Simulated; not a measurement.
# NiTiBi, PBE: a self-consistent calculation at fixed positions

Program: an electronic-structure code (development build), plane waves with its own PAW datasets. The cell is a known structure type with other elements put in, then strained and with its atoms displaced. It was generated, and needn't be a real material.

## Input

Lengths are in Å, energies in eV and positions fractional. Keys for the starting density, mixing and convergence are left out.

```yaml
crystal:
  lattice:
    - [-0.017284, 2.946204, 2.927537]
    - [2.961115, -0.034242, 2.944496]
    - [2.926893, 2.928941, -2.1e-05]
  atoms:
    - { symbol: Ni, position: [0.028509, 0.992575, 0.985683] }
    - { symbol: Ti, position: [0.262542, 0.22685, 0.310532] }
    - { symbol: Bi, position: [0.710435, 0.744196, 0.747445] }
kpoints:
  mp_grid: { grid: [5, 5, 5], shift: [0.5, 0.5, 0.0] }
magnetization:
  spin_polarized: false
scf:
  occupations: { method: fermi_dirac, width: 0.0389 }
  lower_state_search: "off"
hamiltonian:
  pseudopotentials: { kind: paw }
  xc: pbe
basis:
  ecutwfc: 420
```

## Result

- Free energy: -20735.4876 eV per cell, -6911.8292 eV per atom (its zero depends on the PAW datasets)
- Energy extrapolated to zero smearing: -20735.4780 eV per cell
- Valence electrons: 45
- k-points at the start of the run: 63
- Spin: not polarised

Electrons near each atom are the smooth valence density's integral over a sphere (radii in Å: Ni 1.38, Ti 1.40, Bi 1.40). The spheres may overlap, only waves up to 11 Å⁻¹ are summed, and the values aren't ionic charges.

| Atom | Electrons |
|---|---|
| Ni 1 | 18.31 |
| Ti 2 | 11.13 |
| Bi 3 | 13.30 |

Long-wave Fourier components of the smooth valence density, as its integral over the cell times exp(-iG·r), in electrons:

| h k l | d, Å | Re | Im |
|---|---|---|---|
| 0 1 0 | 3.437 | 15.3 | 1.72 |
| 1 0 0 | 3.410 | 11.4 | -1.90 |
| 0 0 1 | 3.384 | 11.2 | 2.83 |
| 1 1 1 | 3.384 | 19.5 | -1.53 |
| 1 0 1 | 2.954 | -0.41 | 0.01 |
| 0 1 1 | 2.952 | -1.32 | 3.16 |
| 1 1 0 | 2.936 | -1.16 | -4.44 |
| 1 -1 0 | 2.107 | 20.3 | -2.60 |
| 0 1 -1 | 2.088 | 19.9 | 2.17 |
| 1 2 1 | 2.088 | 20.3 | 0.75 |
| 2 1 1 | 2.077 | 19.2 | -1.90 |
| 1 0 -1 | 2.076 | 19.7 | -0.32 |
| 1 1 2 | 2.070 | 19.0 | -1.26 |
| 1 -1 1 | 1.793 | 6.21 | -1.33 |

This state isn't known to be the ground state.
